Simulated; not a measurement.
# NBrH4OsKF3, PBE: a self-consistent calculation at fixed positions

Program: an electronic-structure code (development build), plane waves with its own PAW datasets. The cell is a stack of two films. It was generated, and needn't be a real material.

## Input

Lengths are in Å, energies in eV and positions fractional. Keys for the starting density, mixing and convergence are left out.

```yaml
crystal:
  lattice:
    - [4.760027, 0.103627, 0.09177]
    - [-0.086132, -4.081882, -0.034156]
    - [0.148012, 0.066279, 8.003753]
  atoms:
    - { symbol: "N", position: [0.04263, 0.783494, 0.192647] }
    - { symbol: Br, position: [0.534609, 0.268545, 0.198026] }
    - { symbol: H, position: [0.039414, 0.93196, 0.320112] }
    - { symbol: H, position: [0.039545, 0.935269, 0.073085] }
    - { symbol: H, position: [0.883683, 0.636124, 0.204672] }
    - { symbol: H, position: [0.189426, 0.635789, 0.209294] }
    - { symbol: Os, position: [0.178173, 0.339422, 0.80647] }
    - { symbol: K, position: [0.676276, 0.8522, 0.585555] }
    - { symbol: F, position: [0.169742, 0.83743, 0.813649] }
    - { symbol: F, position: [0.663666, 0.33495, 0.811328] }
    - { symbol: F, position: [0.178799, 0.336138, 0.585055] }
kpoints:
  mp_grid: { grid: [4, 5, 3], shift: [0.0, 0.5, 0.5] }
magnetization:
  spin_polarized: false
scf:
  occupations: { method: fermi_dirac }
  lower_state_search: "off"
hamiltonian:
  pseudopotentials: { kind: paw }
  xc: pbe
basis:
  ecutwfc: 420
```

## Result

- Free energy: -18575.6549 eV per cell, -1688.6959 eV per atom (its zero depends on the PAW datasets)
- Energy extrapolated to zero smearing: -18575.5998 eV per cell
- Valence electrons: 62
- k-points at the start of the run: 31
- Spin: not polarised

Electrons near each atom are the smooth valence density's integral over a sphere (radii in Å: N 1.02, Br 1.40, H 0.66, Os 1.40, K 1.40, F 0.96). The spheres may overlap, only waves up to 11 Å⁻¹ are summed, and the values aren't ionic charges.

| Atom | Electrons |
|---|---|
| N 1 | 5.57 |
| Br 2 | 6.11 |
| H 3 | 0.70 |
| H 4 | 0.71 |
| H 5 | 1.11 |
| H 6 | 1.08 |
| Os 7 | 15.09 |
| K 8 | 7.82 |
| F 9 | 6.75 |
| F 10 | 6.62 |
| F 11 | 6.83 |

Long-wave Fourier components of the smooth valence density, as its integral over the cell times exp(-iG·r), in electrons:

| h k l | d, Å | Re | Im |
|---|---|---|---|
| 0 0 1 | 7.999 | 2.18 | 20.6 |
| 1 0 0 | 4.754 | 6.20 | -11.4 |
| 1 0 1 | 4.155 | 11.5 | -0.54 |
| 0 1 0 | 4.079 | -4.85 | -9.00 |
| 1 0 -1 | 4.022 | -6.71 | -6.95 |
| 0 0 2 | 3.999 | -19.2 | -0.73 |
| 0 1 -1 | 3.656 | -12.0 | 3.10 |
| 0 1 1 | 3.611 | 7.83 | -7.51 |
| 1 -1 0 | 3.163 | 4.84 | -0.12 |
| 1 0 2 | 3.118 | 1.49 | 8.25 |
| 1 1 0 | 3.033 | -5.29 | 8.80 |
| 1 0 -2 | 3.006 | -8.36 | 4.71 |
| 1 -1 1 | 2.979 | -14.7 | -8.45 |
| 1 -1 -1 | 2.905 | 4.39 | -13.5 |

This state isn't known to be the ground state.
